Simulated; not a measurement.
# Cd2Bi4S8, r2SCAN: a self-consistent calculation at fixed positions

Program: an electronic-structure code (development build), plane waves with its own PAW datasets. The cell is a known structure type with other elements put in, then strained and with its atoms displaced. It was generated, and needn't be a real material.

## Input

Lengths are in Å, energies in eV and positions fractional. Keys for the starting density, mixing and convergence are left out.

```yaml
crystal:
  lattice:
    - [0.044479, 5.676295, 5.679127]
    - [5.672185, 0.012593, 5.711013]
    - [5.624999, 5.660994, 0.059779]
  atoms:
    - { symbol: Cd, position: [0.006376, 0.991653, 0.003701] }
    - { symbol: Cd, position: [0.258309, 0.280068, 0.191354] }
    - { symbol: Bi, position: [0.565241, 0.625071, 0.708197] }
    - { symbol: Bi, position: [0.113917, 0.622984, 0.646463] }
    - { symbol: Bi, position: [0.635725, 0.58603, 0.154204] }
    - { symbol: Bi, position: [0.67919, 0.120572, 0.609551] }
    - { symbol: S, position: [0.394332, 0.39073, 0.38805] }
    - { symbol: S, position: [0.387778, 0.889023, 0.831726] }
    - { symbol: S, position: [0.392097, 0.317102, 0.854965] }
    - { symbol: S, position: [0.90921, 0.383299, 0.809597] }
    - { symbol: S, position: [0.865384, 0.372673, 0.414447] }
    - { symbol: S, position: [0.930049, 0.826519, 0.821499] }
    - { symbol: S, position: [0.435264, 0.751483, 0.374872] }
    - { symbol: S, position: [0.831018, 0.823008, 0.476138] }
kpoints:
  mp_grid: { grid: [3, 3, 3], shift: [0.0, 0.0, 0.5] }
magnetization:
  spin_polarized: false
scf:
  occupations: { method: fermi_dirac }
  lower_state_search: "off"
hamiltonian:
  pseudopotentials: { kind: paw }
  xc: r2scan
basis:
  ecutwfc: 500
```

## Result

- Free energy: -73425.7318 eV per cell, -5244.6951 eV per atom (its zero depends on the PAW datasets)
- Energy extrapolated to zero smearing: -73425.7286 eV per cell
- Valence electrons: 148
- k-points at the start of the run: 14
- Spin: not polarised

Electrons near each atom are the smooth valence density's integral over a sphere (radii in Å: Cd 1.40, Bi 1.40, S 1.32). The spheres may overlap, only waves up to 11 Å⁻¹ are summed, and the values aren't ionic charges.

| Atom | Electrons |
|---|---|
| Cd 1 | 18.54 |
| Cd 2 | 18.69 |
| Bi 3 | 12.89 |
| Bi 4 | 13.13 |
| Bi 5 | 13.00 |
| Bi 6 | 12.82 |
| S 7 | 5.36 |
| S 8 | 5.52 |
| S 9 | 5.53 |
| S 10 | 5.36 |
| S 11 | 5.34 |
| S 12 | 5.70 |
| S 13 | 5.64 |
| S 14 | 5.42 |

Long-wave Fourier components of the smooth valence density, as its integral over the cell times exp(-iG·r), in electrons:

| h k l | d, Å | Re | Im |
|---|---|---|---|
| 1 1 1 | 6.570 | -6.07 | -3.06 |
| 0 1 0 | 6.551 | -9.95 | 1.29 |
| 1 0 0 | 6.502 | -0.55 | 0.48 |
| 0 0 1 | 6.478 | 3.72 | 10.2 |
| 1 1 0 | 5.665 | 7.11 | 4.21 |
| 1 0 1 | 5.662 | 0.25 | -6.35 |
| 0 1 1 | 5.626 | -5.24 | 0.14 |
| 1 2 1 | 4.024 | 33.4 | 3.60 |
| 2 1 1 | 4.015 | 30.0 | -4.18 |
| 0 1 -1 | 3.995 | 31.1 | -9.71 |
| 1 -1 0 | 3.992 | 31.6 | 3.87 |
| 1 1 2 | 3.990 | 32.1 | 14.9 |
| 1 0 -1 | 3.960 | 25.4 | -14.4 |
| 2 2 1 | 3.433 | 21.2 | -29.5 |

This state isn't known to be the ground state.
